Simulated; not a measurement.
# Pd6Ta2, r2SCAN +U: a self-consistent calculation at fixed positions

Program: an electronic-structure code (development build), plane waves with its own PAW datasets. The cell is strained, with displaced atoms. It was generated, and needn't be a real material.

## Input

Lengths are in Å, energies in eV and positions fractional. Keys for the starting density, mixing and convergence are left out.

```yaml
crystal:
  lattice:
    - [-1.9546, 5.857397, 4.0277]
    - [3.900787, -0.004739, 0.002823]
    - [1.945122, 1.950264, -4.029097]
  atoms:
    - { symbol: Pd, position: [0.374319, 0.260562, 0.865407] }
    - { symbol: Pd, position: [0.916721, 0.299077, 0.3435] }
    - { symbol: Pd, position: [0.138954, 0.825051, 0.588832] }
    - { symbol: Pd, position: [0.631618, 0.771075, 0.144425] }
    - { symbol: Ta, position: [0.98233, 0.060221, 0.979195] }
    - { symbol: Ta, position: [0.504882, 0.994404, 0.435073] }
    - { symbol: Pd, position: [0.241393, 0.471988, 0.265276] }
    - { symbol: Pd, position: [0.770646, 0.537373, 0.75372] }
kpoints:
  mp_grid: { grid: [3, 5, 4], shift: [0.0, 0.5, 0.5] }
magnetization:
  spin_polarized: false
scf:
  occupations: { method: fermi_dirac }
  lower_state_search: "off"
hamiltonian:
  pseudopotentials: { kind: paw }
  xc: r2scan
  hubbard:
    projectors: all-electron-ortho-atomic
    sites: [{ species: Ta, l: d, u_eff: 2.71 }]
basis:
  ecutwfc: 500
```

## Result

- Free energy: -61798.2991 eV per cell, -7724.7874 eV per atom (its zero depends on the PAW datasets)
- Energy extrapolated to zero smearing: -61798.2501 eV per cell
- Valence electrons: 134
- k-points at the start of the run: 30
- Spin: not polarised

Electrons near each atom are the smooth valence density's integral over a sphere (radii in Å: Pd 1.40, Ta 1.40). The spheres may overlap, only waves up to 11 Å⁻¹ are summed, and the values aren't ionic charges.

| Atom | Electrons |
|---|---|
| Pd 1 | 17.50 |
| Pd 2 | 17.77 |
| Pd 3 | 17.66 |
| Pd 4 | 17.61 |
| Ta 5 | 11.22 |
| Ta 6 | 11.13 |
| Pd 7 | 17.78 |
| Pd 8 | 17.59 |

Eigenvalues of the Hubbard occupation matrices (for one spin):

- Ta 5 5d: 0.33 0.35 0.42 0.47 0.48
- Ta 6 5d: 0.33 0.34 0.39 0.47 0.49

Long-wave Fourier components of the smooth valence density, as the integral over the cell of the density times exp(-iG·r), in electrons:

| h k l | d, Å | Re | Im |
|---|---|---|---|
| 1 0 0 | 7.026 | 5.07 | -2.53 |
| 0 0 1 | 4.427 | -2.14 | -7.38 |
| 1 0 -1 | 4.030 | -9.76 | 7.00 |
| 1 0 1 | 3.514 | -11.1 | 6.96 |
| 0 1 0 | 3.513 | -7.94 | -2.70 |
| 2 0 0 | 3.513 | -7.39 | 1.72 |
| 1 -1 -1 | 3.509 | -18.6 | -2.42 |
| 1 -1 0 | 3.415 | 5.45 | 2.23 |
| 0 1 1 | 3.407 | -2.73 | -3.92 |
| 2 0 -1 | 2.980 | 6.98 | 13.4 |
| 2 -1 -1 | 2.927 | -3.32 | 2.46 |
| 1 1 0 | 2.926 | -10.2 | -7.81 |
| 2 -1 0 | 2.763 | -10.4 | -0.46 |
| 1 1 1 | 2.756 | -9.69 | 9.59 |

This state isn't known to be the ground state.
